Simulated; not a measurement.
# Ca10Si6Ge, r2SCAN: a self-consistent calculation at fixed positions

Program: an electronic-structure code (development build), plane waves with its own PAW datasets. The cell is a crystal's, with a point defect. It was generated, and needn't be a real material.

## Input

Lengths are in Å, energies in eV and positions fractional. Keys for the starting density, mixing and convergence are left out.

```yaml
crystal:
  lattice:
    - [-0.005918, 7.65686, 0.001552]
    - [7.673241, -0.005918, 0.005325]
    - [3.828498, 3.823966, -7.428767]
  atoms:
    - { symbol: Ca, position: [0.80827, 0.298454, 0.739643] }
    - { symbol: Ca, position: [0.341389, 0.462975, 0.706227] }
    - { symbol: Ca, position: [0.447504, 0.953829, 0.715114] }
    - { symbol: Ca, position: [0.989552, 0.813721, 0.697053] }
    - { symbol: Ca, position: [0.706328, 0.53962, 0.266568] }
    - { symbol: Ca, position: [0.192325, 0.665953, 0.276068] }
    - { symbol: Ca, position: [0.091617, 0.191739, 0.254844] }
    - { symbol: Ca, position: [0.534922, 0.02917, 0.268996] }
    - { symbol: Si, position: [0.881752, 0.374603, 0.024254] }
    - { symbol: Si, position: [0.391935, 0.129255, 0.98694] }
    - { symbol: Si, position: [0.117368, 0.628978, 0.987521] }
    - { symbol: Si, position: [0.635872, 0.869337, 0.01486] }
    - { symbol: Si, position: [0.239527, 0.222962, 0.513681] }
    - { symbol: Si, position: [0.762144, 0.772707, 0.50135] }
    - { symbol: Ca, position: [0.002969, 0.026498, 0.984005] }
    - { symbol: Ca, position: [0.474223, 0.522405, 0.997233] }
    - { symbol: Ge, position: [0.209369, 0.913713, 0.408374] }
kpoints:
  mp_grid: { grid: [3, 3, 3], shift: [0.0, 0.5, 0.0] }
magnetization:
  spin_polarized: false
scf:
  occupations: { method: fermi_dirac }
  lower_state_search: "off"
hamiltonian:
  pseudopotentials: { kind: paw }
  xc: r2scan
basis:
  ecutwfc: 500
```

## Result

- Free energy: -26357.4126 eV per cell, -1550.4360 eV per atom (its zero depends on the PAW datasets)
- Energy extrapolated to zero smearing: -26357.3363 eV per cell
- Valence electrons: 138
- k-points at the start of the run: 14
- Spin: not polarised

Electrons near each atom are the smooth valence density's integral over a sphere (radii in Å: Ca 1.40, Si 1.40, Ge 1.40). The spheres may overlap, only waves up to 11 Å⁻¹ are summed, and the values aren't ionic charges.

| Atom | Electrons |
|---|---|
| Ca 1 | 8.41 |
| Ca 2 | 8.39 |
| Ca 3 | 8.43 |
| Ca 4 | 8.70 |
| Ca 5 | 8.45 |
| Ca 6 | 8.48 |
| Ca 7 | 8.67 |
| Ca 8 | 8.73 |
| Si 9 | 3.28 |
| Si 10 | 3.26 |
| Si 11 | 3.37 |
| Si 12 | 3.27 |
| Si 13 | 3.06 |
| Si 14 | 2.99 |
| Ca 15 | 8.49 |
| Ca 16 | 8.50 |
| Ge 17 | 13.43 |

Long-wave Fourier components of the smooth valence density, as its integral over the cell times exp(-iG·r), in electrons:

| h k l | d, Å | Re | Im |
|---|---|---|---|
| 0 0 1 | 7.432 | 2.02 | -6.91 |
| 0 1 0 | 6.822 | 11.6 | 6.78 |
| 0 1 1 | 6.814 | -6.61 | -12.3 |
| 1 0 0 | 6.808 | 2.44 | -17.6 |
| 1 0 1 | 6.806 | -9.48 | 9.63 |
| 1 -1 0 | 5.424 | 0.18 | -10.5 |
| 1 1 1 | 5.416 | -8.90 | 7.68 |
| 1 -1 1 | 4.383 | 3.50 | 15.4 |
| 1 -1 -1 | 4.380 | 13.5 | 12.1 |
| 1 1 0 | 4.380 | 14.4 | -9.86 |
| 1 1 2 | 4.374 | 18.9 | 7.78 |
| 0 1 -1 | 4.165 | -12.4 | -4.39 |
| 1 0 -1 | 4.161 | 4.22 | 11.9 |
| 0 1 2 | 4.160 | 0.79 | 12.7 |

This state isn't known to be the ground state.
